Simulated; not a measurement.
# Au2Pb4, PBE: a self-consistent calculation at fixed positions

Program: an electronic-structure code (development build), plane waves with its own PAW datasets. The cell matches entry 9009123 of the Crystallography Open Database, at 0.998 times its volume per atom.

## Input

Lengths are in Å, energies in eV and positions fractional. Keys for the starting density, mixing and convergence are left out.

```yaml
crystal:
  lattice:
    - [-3.65262773, 3.65262773, 2.82016838]
    - [3.65262773, -3.65262773, 2.82016838]
    - [3.65262773, 3.65262773, -2.82016838]
  atoms:
    - { symbol: Au, position: [0.25, 0.25, 0.0] }
    - { symbol: Au, position: [0.75, 0.75, 0.0] }
    - { symbol: Pb, position: [0.667, 0.167, 0.834] }
    - { symbol: Pb, position: [0.167, 0.333, 0.5] }
    - { symbol: Pb, position: [0.333, 0.833, 0.166] }
    - { symbol: Pb, position: [0.833, 0.667, 0.5] }
kpoints:
  mp_grid: { grid: [4, 4, 4], shift: [0.0, 0.0, 0.0] }
magnetization:
  spin_polarized: false
scf:
  occupations: { method: fermi_dirac }
hamiltonian:
  pseudopotentials: { kind: paw }
  xc: pbe
basis:
  ecutwfc: 420
```

## Result

- Free energy: -73924.5811 eV per cell, -12320.7635 eV per atom (its zero depends on the PAW datasets)
- Energy extrapolated to zero smearing: -73924.5351 eV per cell
- Valence electrons: 94
- k-points at the start of the run: 13
- Spin: not polarised

Electrons near each atom are the smooth valence density's integral over a sphere (radii in Å: Au 1.40, Pb 1.40). The spheres may overlap, only waves up to 11 Å⁻¹ are summed, and the values aren't ionic charges.

| Atom | Electrons |
|---|---|
| Au 1 | 17.88 |
| Au 2 | 17.88 |
| Pb 3 | 12.00 |
| Pb 4 | 12.00 |
| Pb 5 | 12.00 |
| Pb 6 | 12.00 |

Long-wave Fourier components of the smooth valence density, as its integral over the cell times exp(-iG·r), in electrons:

| h k l | d, Å | Re | Im |
|---|---|---|---|
| 0 0 1 | 5.166 | 21.0 | 0.00 |
| 1 -1 0 | 5.166 | 21.0 | 0.00 |
| 1 -1 1 | 3.653 | 9.24 | 0.00 |
| 1 -1 -1 | 3.653 | 9.24 | 0.00 |
| 0 1 1 | 2.827 | 21.0 | 0.00 |
| 0 1 -2 | 2.827 | -21.0 | 0.00 |
| 1 0 1 | 2.827 | -21.0 | 0.00 |
| 1 0 -2 | 2.827 | 21.0 | 0.00 |
| 1 -2 0 | 2.827 | -21.0 | 0.00 |
| 1 -2 1 | 2.827 | 21.0 | 0.00 |
| 2 -1 0 | 2.827 | 21.0 | 0.00 |
| 2 -1 -1 | 2.827 | -21.0 | 0.00 |
| 1 1 -1 | 2.820 | 5.71 | 0.00 |
| 0 0 2 | 2.583 | 26.5 | 0.00 |

This state isn't known to be the ground state.
